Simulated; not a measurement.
# Rh2P2O8H4, r2SCAN: a self-consistent calculation at fixed positions

Program: an electronic-structure code (development build), plane waves with its own PAW datasets. The cell is a known structure type with other elements put in, at an estimated volume. It was generated, and needn't be a real material.

## Input

Lengths are in Å, energies in eV and positions fractional. Keys for the starting density, mixing and convergence are left out.

```yaml
crystal:
  lattice:
    - [-3.378887, 3.378887, 3.169696]
    - [3.378887, -3.378887, 3.169696]
    - [3.378887, 3.378887, -3.169696]
  atoms:
    - { symbol: Rh, position: [0.5, 0.5, 0.0] }
    - { symbol: Rh, position: [0.25, 0.75, 0.5] }
    - { symbol: P, position: [0.0, 0.0, 0.0] }
    - { symbol: P, position: [0.75, 0.25, 0.5] }
    - { symbol: O, position: [0.22, 0.283, 0.225] }
    - { symbol: O, position: [0.717, 0.942, 0.937] }
    - { symbol: O, position: [0.058, 0.995, 0.775] }
    - { symbol: O, position: [0.005, 0.78, 0.063] }
    - { symbol: O, position: [0.53, 0.255, 0.563] }
    - { symbol: O, position: [0.033, 0.47, 0.725] }
    - { symbol: O, position: [0.692, 0.967, 0.437] }
    - { symbol: O, position: [0.745, 0.308, 0.275] }
    - { symbol: H, position: [0.375, 0.27, 0.395] }
    - { symbol: H, position: [0.73, 0.125, 0.105] }
    - { symbol: H, position: [0.875, 0.98, 0.605] }
    - { symbol: H, position: [0.02, 0.625, 0.895] }
kpoints:
  mp_grid: { grid: [4, 4, 4], shift: [0.0, 0.0, 0.0] }
magnetization:
  spin_polarized: false
scf:
  occupations: { method: fermi_dirac }
  lower_state_search: "off"
hamiltonian:
  pseudopotentials: { kind: paw }
  xc: r2scan
basis:
  ecutwfc: 500
```

## Result

- Free energy: -18951.8581 eV per cell, -1184.4911 eV per atom (its zero depends on the PAW datasets)
- Energy extrapolated to zero smearing: -18951.5552 eV per cell
- Valence electrons: 96
- k-points at the start of the run: 13
- Spin: not polarised

Electrons near each atom are the smooth valence density's integral over a sphere (radii in Å: Rh 1.40, P 1.39, O 0.95, H 0.66). The spheres may overlap, only waves up to 11 Å⁻¹ are summed, and the values aren't ionic charges.

| Atom | Electrons |
|---|---|
| Rh 1 | 15.67 |
| Rh 2 | 15.67 |
| P 3 | 12.60 |
| P 4 | 12.60 |
| O 5 | 6.18 |
| O 6 | 6.18 |
| O 7 | 6.18 |
| O 8 | 6.18 |
| O 9 | 6.18 |
| O 10 | 6.18 |
| O 11 | 6.18 |
| O 12 | 6.18 |
| H 13 | 0.97 |
| H 14 | 0.97 |
| H 15 | 0.97 |
| H 16 | 0.97 |

Long-wave Fourier components of the smooth valence density, as its integral over the cell times exp(-iG·r), in electrons:

| h k l | d, Å | Re | Im |
|---|---|---|---|
| 0 1 0 | 4.623 | -2.04 | 2.04 |
| 0 1 -1 | 4.623 | -2.04 | -2.04 |
| 1 0 0 | 4.623 | -2.04 | -2.04 |
| 1 0 -1 | 4.623 | -2.04 | 2.04 |
| 1 -1 1 | 3.379 | 31.6 | 0.00 |
| 1 -1 -1 | 3.379 | 31.6 | 0.00 |
| 2 -1 -1 | 2.728 | 2.08 | -11.9 |
| 0 1 1 | 2.728 | -11.9 | 2.08 |
| 0 1 -2 | 2.728 | 2.08 | 11.9 |
| 1 0 1 | 2.728 | 2.08 | 11.9 |
| 1 0 -2 | 2.728 | -11.9 | 2.08 |
| 1 -2 0 | 2.728 | 2.08 | 11.9 |
| 1 -2 1 | 2.728 | -11.9 | 2.08 |
| 2 -1 0 | 2.728 | -11.9 | -2.08 |

This state isn't known to be the ground state.
